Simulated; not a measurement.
# Eu2P4Mn4, PBE: a self-consistent calculation at fixed positions

Program: an electronic-structure code (development build), plane waves with its own PAW datasets. The cell is a crystal's, with a point defect. It was generated, and needn't be a real material.

## Input

Lengths are in Å, energies in eV and positions fractional. Keys for the starting density, mixing and convergence are left out.

```yaml
crystal:
  lattice:
    - [6.068895, 3.513917, -0.004407]
    - [-2.019497, 3.507911, 0.001556]
    - [2.019637, 3.511041, 6.860077]
  atoms:
    - { symbol: Eu, position: [0.989191, 0.004417, 0.989477] }
    - { symbol: Eu, position: [0.445876, 0.493656, 0.034783] }
    - { symbol: P, position: [0.022352, 0.379902, 0.232329] }
    - { symbol: Mn, position: [0.557134, 0.86813, 0.248427] }
    - { symbol: P, position: [0.497261, 0.177589, 0.701363] }
    - { symbol: P, position: [0.967934, 0.680382, 0.750935] }
    - { symbol: Mn, position: [0.333027, 0.636873, 0.605792] }
    - { symbol: Mn, position: [0.870396, 0.177533, 0.591124] }
    - { symbol: Mn, position: [0.112616, 0.816465, 0.392757] }
    - { symbol: P, position: [0.705007, 0.37868, 0.347067] }
kpoints:
  mp_grid: { grid: [3, 5, 3], shift: [0.0, 0.0, 0.0] }
magnetization:
  spin_polarized: false
scf:
  occupations: { method: methfessel_paxton, width: 0.017 }
  lower_state_search: "off"
hamiltonian:
  pseudopotentials: { kind: paw }
  xc: pbe
basis:
  ecutwfc: 420
```

## Result

- Free energy: -36136.2372 eV per cell, -3613.6237 eV per atom (its zero depends on the PAW datasets)
- Energy extrapolated to zero smearing: -36136.2371 eV per cell
- Valence electrons: 114
- k-points at the start of the run: 23
- Spin: not polarised

Electrons near each atom are the smooth valence density's integral over a sphere (radii in Å: Eu 1.40, P 1.39, Mn 1.40). The spheres may overlap, only waves up to 11 Å⁻¹ are summed, and the values aren't ionic charges.

| Atom | Electrons |
|---|---|
| Eu 1 | 14.88 |
| Eu 2 | 14.77 |
| P 3 | 5.08 |
| Mn 4 | 14.49 |
| P 5 | 4.56 |
| P 6 | 4.70 |
| Mn 7 | 14.42 |
| Mn 8 | 14.52 |
| Mn 9 | 14.35 |
| P 10 | 4.88 |

Long-wave Fourier components of the smooth valence density, as its integral over the cell times exp(-iG·r), in electrons:

| h k l | d, Å | Re | Im |
|---|---|---|---|
| 0 0 1 | 6.862 | -6.97 | -8.10 |
| 1 0 0 | 6.248 | 3.72 | -5.90 |
| 1 0 1 | 6.241 | -5.49 | 10.3 |
| 0 1 1 | 3.883 | 11.0 | -11.8 |
| 0 1 0 | 3.881 | 6.52 | 13.6 |
| 1 0 -1 | 3.833 | -8.18 | -5.04 |
| 1 0 2 | 3.829 | 15.0 | 5.26 |
| 1 1 1 | 3.509 | -13.3 | 14.5 |
| 2 0 1 | 3.506 | -4.36 | -10.6 |
| 1 -1 0 | 3.502 | 2.02 | 20.6 |
| 0 0 2 | 3.431 | 11.7 | -13.3 |
| 1 1 2 | 3.124 | 36.9 | -2.84 |
| 1 1 0 | 3.124 | 37.8 | 3.95 |
| 2 0 0 | 3.124 | 25.1 | 9.20 |

This state isn't known to be the ground state.
